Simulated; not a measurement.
# O8S2Ni2, PBE: a self-consistent calculation at fixed positions

Program: an electronic-structure code (development build), plane waves with its own PAW datasets. The cell matches entry 2310561 of the Crystallography Open Database, at 1.009 times its volume per atom.

## Input

Lengths are in Å, energies in eV and positions fractional. Keys for the starting density, mixing and convergence are left out.

```yaml
crystal:
  lattice:
    - [2.585539, 3.93323, 0.0]
    - [2.585539, -3.93323, 0.0]
    - [0.0, 0.0, -6.357768]
  atoms:
    - { symbol: O, position: [0.25, 0.75, 0.95] }
    - { symbol: O, position: [0.75, 0.25, 0.45] }
    - { symbol: O, position: [0.75, 0.25, 0.05] }
    - { symbol: O, position: [0.25, 0.75, 0.55] }
    - { symbol: S, position: [0.36, 0.64, 0.75] }
    - { symbol: S, position: [0.64, 0.36, 0.25] }
    - { symbol: Ni, position: [0.0, 0.0, 0.0] }
    - { symbol: Ni, position: [0.0, 0.0, 0.5] }
    - { symbol: O, position: [0.73, 0.77, 0.75] }
    - { symbol: O, position: [0.27, 0.23, 0.25] }
    - { symbol: O, position: [0.77, 0.73, 0.25] }
    - { symbol: O, position: [0.23, 0.27, 0.75] }
kpoints:
  mp_grid: { grid: [4, 4, 3], shift: [0.0, 0.0, 0.5] }
magnetization:
  spin_polarized: false
scf:
  occupations: { method: fermi_dirac }
  lower_state_search: "off"
hamiltonian:
  pseudopotentials: { kind: paw }
  xc: pbe
basis:
  ecutwfc: 420
```

## Result

- Free energy: -18014.1024 eV per cell, -1501.1752 eV per atom (its zero depends on the PAW datasets)
- Energy extrapolated to zero smearing: -18013.9845 eV per cell
- Valence electrons: 96
- k-points at the start of the run: 14
- Spin: not polarised

Electrons near each atom are the smooth valence density's integral over a sphere (radii in Å: O 0.95, S 1.32, Ni 1.38). The spheres may overlap, only waves up to 11 Å⁻¹ are summed, and the values aren't ionic charges.

| Atom | Electrons |
|---|---|
| O 1 | 5.84 |
| O 2 | 5.84 |
| O 3 | 5.84 |
| O 4 | 5.84 |
| S 5 | 8.52 |
| S 6 | 8.52 |
| Ni 7 | 17.77 |
| Ni 8 | 17.77 |
| O 9 | 5.79 |
| O 10 | 5.79 |
| O 11 | 5.79 |
| O 12 | 5.79 |

Long-wave Fourier components of the smooth valence density, as its integral over the cell times exp(-iG·r), in electrons:

| h k l | d, Å | Re | Im |
|---|---|---|---|
| 0 1 0 | 4.321 | 26.1 | 0.00 |
| 1 0 0 | 4.321 | 26.1 | 0.00 |
| 1 -1 0 | 3.933 | 27.7 | 0.00 |
| 0 1 1 | 3.574 | -10.4 | 0.00 |
| 0 1 -1 | 3.574 | 10.4 | 0.00 |
| 1 0 1 | 3.574 | 10.4 | 0.00 |
| 1 0 -1 | 3.574 | -10.4 | 0.00 |
| 1 -1 1 | 3.345 | -9.78 | 0.00 |
| 1 -1 -1 | 3.345 | 9.78 | 0.00 |
| 0 0 2 | 3.179 | 19.3 | 0.00 |
| 1 1 0 | 2.586 | 28.1 | 0.00 |
| 0 1 2 | 2.561 | 27.0 | 0.00 |
| 0 1 -2 | 2.561 | 27.0 | 0.00 |
| 1 0 2 | 2.561 | 27.0 | 0.00 |

This state isn't known to be the ground state.
